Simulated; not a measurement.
# Ag2Ga2Se4, revPBE: a self-consistent calculation at fixed positions

Program: an electronic-structure code (development build), plane waves with its own PAW datasets. The cell is strained, with displaced atoms. It was generated, and needn't be a real material.

## Input

Lengths are in Å, energies in eV and positions fractional. Keys for the starting density, mixing and convergence are left out.

```yaml
crystal:
  lattice:
    - [0.0143, 5.987593, 0.082637]
    - [6.094813, 0.0143, -0.128989]
    - [3.171692, 2.925902, -5.618907]
  atoms:
    - { symbol: Ag, position: [0.003704, 0.990073, 0.991816] }
    - { symbol: Ag, position: [0.744862, 0.255467, 0.506391] }
    - { symbol: Ga, position: [0.481349, 0.498244, 0.999119] }
    - { symbol: Ga, position: [0.232235, 0.749193, 0.513314] }
    - { symbol: Se, position: [0.373401, 0.413125, 0.747799] }
    - { symbol: Se, position: [0.551446, 0.146776, 0.247489] }
    - { symbol: Se, position: [0.899938, 0.870491, 0.738271] }
    - { symbol: Se, position: [0.168121, 0.622643, 0.259742] }
kpoints:
  mp_grid: { grid: [4, 4, 3], shift: [0.5, 0.5, 0.5] }
magnetization:
  spin_polarized: false
scf:
  occupations: { method: fermi_dirac }
  lower_state_search: "off"
hamiltonian:
  pseudopotentials: { kind: paw }
  xc: revpbe
basis:
  ecutwfc: 420
```

## Result

- Free energy: -44662.9671 eV per cell, -5582.8709 eV per atom (its zero depends on the PAW datasets)
- Energy extrapolated to zero smearing: -44662.9669 eV per cell
- Valence electrons: 128
- k-points at the start of the run: 24
- Spin: not polarised

Electrons near each atom are the smooth valence density's integral over a sphere (radii in Å: Ag 1.40, Ga 1.40, Se 1.40). The spheres may overlap, only waves up to 11 Å⁻¹ are summed, and the values aren't ionic charges.

| Atom | Electrons |
|---|---|
| Ag 1 | 18.03 |
| Ag 2 | 17.99 |
| Ga 3 | 12.19 |
| Ga 4 | 12.19 |
| Se 5 | 15.13 |
| Se 6 | 15.18 |
| Se 7 | 15.12 |
| Se 8 | 15.12 |

Long-wave Fourier components of the smooth valence density, as the integral over the cell of the density times exp(-iG·r), in electrons:

| h k l | d, Å | Re | Im |
|---|---|---|---|
| 0 0 1 | 5.590 | -1.84 | 2.46 |
| 0 1 1 | 5.446 | 1.41 | 4.76 |
| 1 0 0 | 5.338 | 1.21 | -5.84 |
| 0 1 0 | 5.256 | 0.70 | -2.86 |
| 1 0 1 | 5.218 | -2.35 | 2.07 |
| 1 1 1 | 4.281 | -1.19 | 6.89 |
| 1 -1 0 | 4.257 | 2.12 | -5.21 |
| 1 -1 -1 | 3.470 | 50.3 | -42.2 |
| 1 1 2 | 3.416 | 44.0 | -43.6 |
| 1 1 0 | 3.383 | 49.7 | 48.2 |
| 1 -1 1 | 3.310 | 41.3 | 44.1 |
| 0 1 2 | 3.240 | 6.87 | -5.27 |
| 1 0 -1 | 3.203 | 6.85 | -12.3 |
| 1 0 2 | 3.126 | 10.1 | 11.2 |

This state isn't known to be the ground state.
